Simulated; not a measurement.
# P, LC-ωPBE: a self-consistent calculation at fixed positions

Program: an electronic-structure code (development build), plane waves with its own PAW datasets. The system is an isolated atom, molecule or cluster in a periodic box.

## Input

Lengths are in Å, energies in eV and positions fractional. Keys for the starting density, mixing and convergence are left out.

```yaml
crystal:
  lattice:
    - [7.761506, 0.0, 0.0]
    - [0.0, 7.790631, 0.0]
    - [0.0, 0.0, 7.713133]
  atoms:
    - { symbol: P, position: [0.5, 0.5, 0.5], spin: 3.0 }
kpoints:
  mp_grid: { grid: [1, 1, 1], shift: [0, 0, 0] }
magnetization:
  spin_polarized: true
scf:
  occupations: { method: fermi_dirac }
hamiltonian:
  pseudopotentials: { kind: paw }
  xc: lc_wpbe
basis:
  ecutwfc: 420
```

## Result

- Free energy: -753.6623 eV per cell, -753.6623 eV per atom (its zero depends on the PAW datasets)
- Valence electrons: 5
- k-points at the start of the run: 1
- Spin: collinear
- Total spin moment of the cell: about 3.0 μB

Electrons near each atom are the smooth valence density's integral over a sphere (radii in Å: P 1.39). The spheres may overlap, only waves up to 11 Å⁻¹ are summed, and the values aren't ionic charges. The spin moments are the program's own, from other spheres that don't overlap.

| Atom | Electrons | Spin moment, μB |
|---|---|---|
| P 1 | 3.75 | 3.00 |

Long-wave Fourier components of the smooth valence density, as its integral over the cell times exp(-iG·r), in electrons:

| h k l | d, Å | Re | Im |
|---|---|---|---|
| 0 1 0 | 7.791 | -4.24 | 0.00 |
| 1 0 0 | 7.761 | -4.23 | 0.00 |
| 0 0 1 | 7.713 | -4.23 | 0.00 |
| 1 1 0 | 5.498 | 3.60 | 0.00 |
| 1 -1 0 | 5.498 | 3.60 | 0.00 |
| 0 1 1 | 5.481 | 3.59 | 0.00 |
| 0 1 -1 | 5.481 | 3.59 | 0.00 |
| 1 0 1 | 5.471 | 3.59 | 0.00 |
| 1 0 -1 | 5.471 | 3.59 | 0.00 |
| 1 1 1 | 4.477 | -3.05 | 0.00 |
| 1 1 -1 | 4.477 | -3.05 | 0.00 |
| 1 -1 1 | 4.477 | -3.05 | 0.00 |
| 1 -1 -1 | 4.477 | -3.05 | 0.00 |
| 0 2 0 | 3.895 | 2.61 | 0.00 |

This state isn't known to be the ground state.
